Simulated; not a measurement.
# Zn3V, r2SCAN: a self-consistent calculation at fixed positions

Program: an electronic-structure code (development build), plane waves with its own PAW datasets. The cell is a known structure type with other elements put in, at an estimated volume. It was generated, and needn't be a real material.

## Input

Lengths are in Å, energies in eV and positions fractional. Keys for the starting density, mixing and convergence are left out.

```yaml
crystal:
  lattice:
    - [3.896429, 0.0, 0.0]
    - [0.0, 3.896429, 0.0]
    - [0.0, 0.0, 3.896429]
  atoms:
    - { symbol: Zn, position: [0.0, 0.5, 0.5] }
    - { symbol: Zn, position: [0.5, 0.0, 0.5] }
    - { symbol: Zn, position: [0.5, 0.5, 0.0] }
    - { symbol: V, position: [0.0, 0.0, 0.0] }
kpoints:
  mp_grid: { grid: [5, 5, 5], shift: [0.0, 0.0, 0.0] }
magnetization:
  spin_polarized: false
scf:
  occupations: { method: fermi_dirac }
  lower_state_search: "off"
hamiltonian:
  pseudopotentials: { kind: paw }
  xc: r2scan
basis:
  ecutwfc: 500
```

## Result

- Free energy: -12894.2605 eV per cell, -3223.5651 eV per atom (its zero depends on the PAW datasets)
- Energy extrapolated to zero smearing: -12894.2188 eV per cell
- Valence electrons: 49
- k-points at the start of the run: 10
- Spin: not polarised

Electrons near each atom are the smooth valence density's integral over a sphere (radii in Å: Zn 1.40, V 1.40). The spheres may overlap, only waves up to 11 Å⁻¹ are summed, and the values aren't ionic charges.

| Atom | Electrons |
|---|---|
| Zn 1 | 11.43 |
| Zn 2 | 11.43 |
| Zn 3 | 11.43 |
| V 4 | 11.93 |

Long-wave Fourier components of the smooth valence density, as its integral over the cell times exp(-iG·r), in electrons:

| h k l | d, Å | Re | Im |
|---|---|---|---|
| 0 0 1 | 3.896 | 0.23 | 0.00 |
| 0 1 0 | 3.896 | 0.23 | 0.00 |
| 1 0 0 | 3.896 | 0.23 | 0.00 |
| 0 1 1 | 2.755 | -0.34 | 0.00 |
| 0 1 -1 | 2.755 | -0.34 | 0.00 |
| 1 0 1 | 2.755 | -0.34 | 0.00 |
| 1 0 -1 | 2.755 | -0.34 | 0.00 |
| 1 1 0 | 2.755 | -0.34 | 0.00 |
| 1 -1 0 | 2.755 | -0.34 | 0.00 |
| 1 1 1 | 2.250 | 27.4 | 0.00 |
| 1 1 -1 | 2.250 | 27.4 | 0.00 |
| 1 -1 1 | 2.250 | 27.4 | 0.00 |
| 1 -1 -1 | 2.250 | 27.4 | 0.00 |
| 0 0 2 | 1.948 | 24.2 | 0.00 |

This state isn't known to be the ground state.
